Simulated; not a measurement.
# Cd2Au2, a composed functional: a self-consistent calculation at fixed positions

Program: an electronic-structure code (development build), plane waves with its own PAW datasets. The cell is a known structure type with other elements put in, at an estimated volume. It was generated, and needn't be a real material.

## Input

Lengths are in Å, energies in eV and positions fractional. Keys for the starting density, mixing and convergence are left out.

```yaml
crystal:
  lattice:
    - [4.716532, 0.0, 0.0]
    - [0.0, 4.716532, 0.0]
    - [0.0, 0.0, 3.84915]
  atoms:
    - { symbol: Cd, position: [0.0, 0.5, 0.5] }
    - { symbol: Cd, position: [0.5, 0.0, 0.5] }
    - { symbol: Au, position: [0.0, 0.0, 0.0] }
    - { symbol: Au, position: [0.5, 0.5, 0.0] }
kpoints:
  mp_grid: { grid: [4, 4, 5], shift: [0.0, 0.0, 0.5] }
magnetization:
  spin_polarized: false
scf:
  occupations: { method: cold, width: 0.0247 }
  lower_state_search: "off"
hamiltonian:
  pseudopotentials: { kind: paw }
  xc: { exchange: r2scan, correlation: pbe }
basis:
  ecutwfc: 500
```

## Result

- Free energy: -42859.6165 eV per cell, -10714.9041 eV per atom (its zero depends on the PAW datasets)
- Energy extrapolated to zero smearing: -42859.6164 eV per cell
- Valence electrons: 78
- k-points at the start of the run: 18
- Spin: not polarised

Electrons near each atom are the smooth valence density's integral over a sphere (radii in Å: Cd 1.40, Au 1.40). The spheres may overlap, only waves up to 11 Å⁻¹ are summed, and the values aren't ionic charges.

| Atom | Electrons |
|---|---|
| Cd 1 | 18.61 |
| Cd 2 | 18.61 |
| Au 3 | 17.74 |
| Au 4 | 17.74 |

Long-wave Fourier components of the smooth valence density, as the integral over the cell of the density times exp(-iG·r), in electrons:

| h k l | d, Å | Re | Im |
|---|---|---|---|
| 0 0 1 | 3.849 | -2.75 | 0.00 |
| 1 1 0 | 3.335 | -3.11 | 0.00 |
| 1 -1 0 | 3.335 | -3.11 | 0.00 |
| 1 1 1 | 2.521 | 43.2 | 0.00 |
| 1 1 -1 | 2.521 | 43.2 | 0.00 |
| 1 -1 1 | 2.521 | 43.2 | 0.00 |
| 1 -1 -1 | 2.521 | 43.2 | 0.00 |
| 0 2 0 | 2.358 | 40.2 | 0.00 |
| 2 0 0 | 2.358 | 40.2 | 0.00 |
| 0 2 1 | 2.011 | -4.43 | 0.00 |
| 0 2 -1 | 2.011 | -4.43 | 0.00 |
| 2 0 1 | 2.011 | -4.43 | 0.00 |
| 2 0 -1 | 2.011 | -4.43 | 0.00 |
| 0 0 2 | 1.925 | 30.9 | 0.00 |

This state isn't known to be the ground state.
